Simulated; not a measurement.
# Ge, PBE: a self-consistent calculation at fixed positions

Program: an electronic-structure code (development build), plane waves with its own PAW datasets. The system is an isolated atom, molecule or cluster in a periodic box.

## Input

Lengths are in Å, energies in eV and positions fractional. Keys for the starting density, mixing and convergence are left out.

```yaml
crystal:
  lattice:
    - [7.786445, 0.0, 0.0]
    - [0.0, 8.772816, 0.0]
    - [0.0, 0.0, 9.385151]
  atoms:
    - { symbol: Ge, position: [0.154325, 0.769825, 0.792386] }
kpoints:
  mp_grid: { grid: [1, 1, 1], shift: [0.0, 0.0, 0.0] }
magnetization:
  spin_polarized: false
scf:
  occupations: { method: fermi_dirac }
  lower_state_search: "off"
hamiltonian:
  pseudopotentials: { kind: paw }
  xc: pbe
basis:
  ecutwfc: 420
```

## Result

- Free energy: -4290.8333 eV per cell, -4290.8333 eV per atom (its zero depends on the PAW datasets)
- Energy extrapolated to zero smearing: -4290.6425 eV per cell
- Valence electrons: 14
- k-points at the start of the run: 1
- Spin: not polarised

Electrons near each atom are the smooth valence density's integral over a sphere (radii in Å: Ge 1.40). The spheres may overlap, only waves up to 11 Å⁻¹ are summed, and the values aren't ionic charges.

| Atom | Electrons |
|---|---|
| Ge 1 | 12.32 |

Long-wave Fourier components of the smooth valence density, as its integral over the cell times exp(-iG·r), in electrons:

| h k l | d, Å | Re | Im |
|---|---|---|---|
| 0 0 1 | 9.385 | 3.49 | 12.8 |
| 0 1 0 | 8.773 | 1.64 | 13.1 |
| 1 0 0 | 7.786 | 7.34 | -10.7 |
| 0 1 1 | 6.409 | -11.6 | 4.78 |
| 0 1 -1 | 6.409 | 12.4 | 1.77 |
| 1 0 1 | 5.992 | 11.7 | 4.07 |
| 1 0 -1 | 5.992 | -8.01 | -9.45 |
| 1 1 0 | 5.824 | 10.9 | 5.65 |
| 1 -1 0 | 5.824 | -9.21 | -8.17 |
| 1 1 1 | 4.948 | -2.46 | 11.5 |
| 1 1 -1 | 4.948 | 7.98 | -8.69 |
| 1 -1 1 | 4.948 | 5.23 | -10.6 |
| 1 -1 -1 | 4.948 | -9.87 | 6.45 |
| 0 0 2 | 4.693 | -9.98 | 5.88 |

This state isn't known to be the ground state.
